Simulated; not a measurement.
# NH3In, HSE06 with spin-orbit coupling: a self-consistent calculation at fixed positions

Program: an electronic-structure code (development build), plane waves with its own PAW datasets. The cell is a known structure type with other elements put in, then strained and with its atoms displaced. It was generated, and needn't be a real material.

## Input

Lengths are in Å, energies in eV and positions fractional. Keys for the starting density, mixing and convergence are left out.

```yaml
crystal:
  lattice:
    - [3.64277, -0.010419, 0.048106]
    - [-0.010419, 3.721339, 0.049768]
    - [0.048106, 0.049768, 3.622157]
  atoms:
    - { symbol: "N", position: [0.497563, 0.497361, 0.496417] }
    - { symbol: H, position: [0.51564, 0.503719, 0.011033] }
    - { symbol: H, position: [0.990478, 0.472422, 0.493963] }
    - { symbol: H, position: [0.505785, 0.980168, 0.491523] }
    - { symbol: In, position: [0.993114, 0.998136, 0.975964] }
kpoints:
  mp_grid: { grid: [3, 3, 3], shift: [0, 0, 0] }
magnetization:
  noncollinear: true
  spin_orbit: true
scf:
  occupations: { method: fermi_dirac }
hamiltonian:
  pseudopotentials: { kind: paw_fr }
  xc: hse06
basis:
  ecutwfc: 420
```

## Result

The hybrid ran on the mesh above. Its free energy and density were then corrected to a 5×5×5 mesh, by adding the change that a PBE run showed between the two meshes.

- Free energy: -6024.2612 eV per cell, -1204.8522 eV per atom (its zero depends on the PAW datasets)
- Valence electrons: 21
- k-points at the start of the run: 14
- Spin: spinor wavefunctions, with every site's spin moment under 0.01 μB

Electrons near each atom are the smooth valence density's integral over a sphere (radii in Å: N 1.02, H 0.66, In 1.40). The spheres may overlap, only waves up to 11 Å⁻¹ are summed, and the values aren't ionic charges.

| Atom | Electrons |
|---|---|
| N 1 | 4.36 |
| H 2 | 0.47 |
| H 3 | 0.49 |
| H 4 | 0.48 |
| In 5 | 11.26 |

Long-wave Fourier components of the smooth valence density, as its integral over the cell times exp(-iG·r), in electrons:

| h k l | d, Å | Re | Im |
|---|---|---|---|
| 0 1 0 | 3.720 | 4.30 | 0.02 |
| 1 0 0 | 3.642 | 4.21 | 0.45 |
| 0 0 1 | 3.620 | 4.06 | 1.10 |
| 0 1 1 | 2.631 | 8.98 | 1.26 |
| 1 -1 0 | 2.611 | 8.95 | 0.31 |
| 1 0 1 | 2.602 | 8.85 | 1.42 |
| 1 1 0 | 2.594 | 8.88 | 0.22 |
| 0 1 -1 | 2.560 | 8.74 | -0.91 |
| 1 0 -1 | 2.534 | 8.66 | -0.75 |
| 1 1 1 | 2.148 | 4.16 | 1.05 |
| 1 -1 -1 | 2.118 | 4.17 | -0.70 |
| 1 -1 1 | 2.117 | 4.13 | 0.76 |
| 1 1 -1 | 2.072 | 4.08 | -0.42 |
| 0 2 0 | 1.860 | 6.75 | 0.33 |

A later search on this cell and these settings reached a lower state, so the state above isn't the ground state.
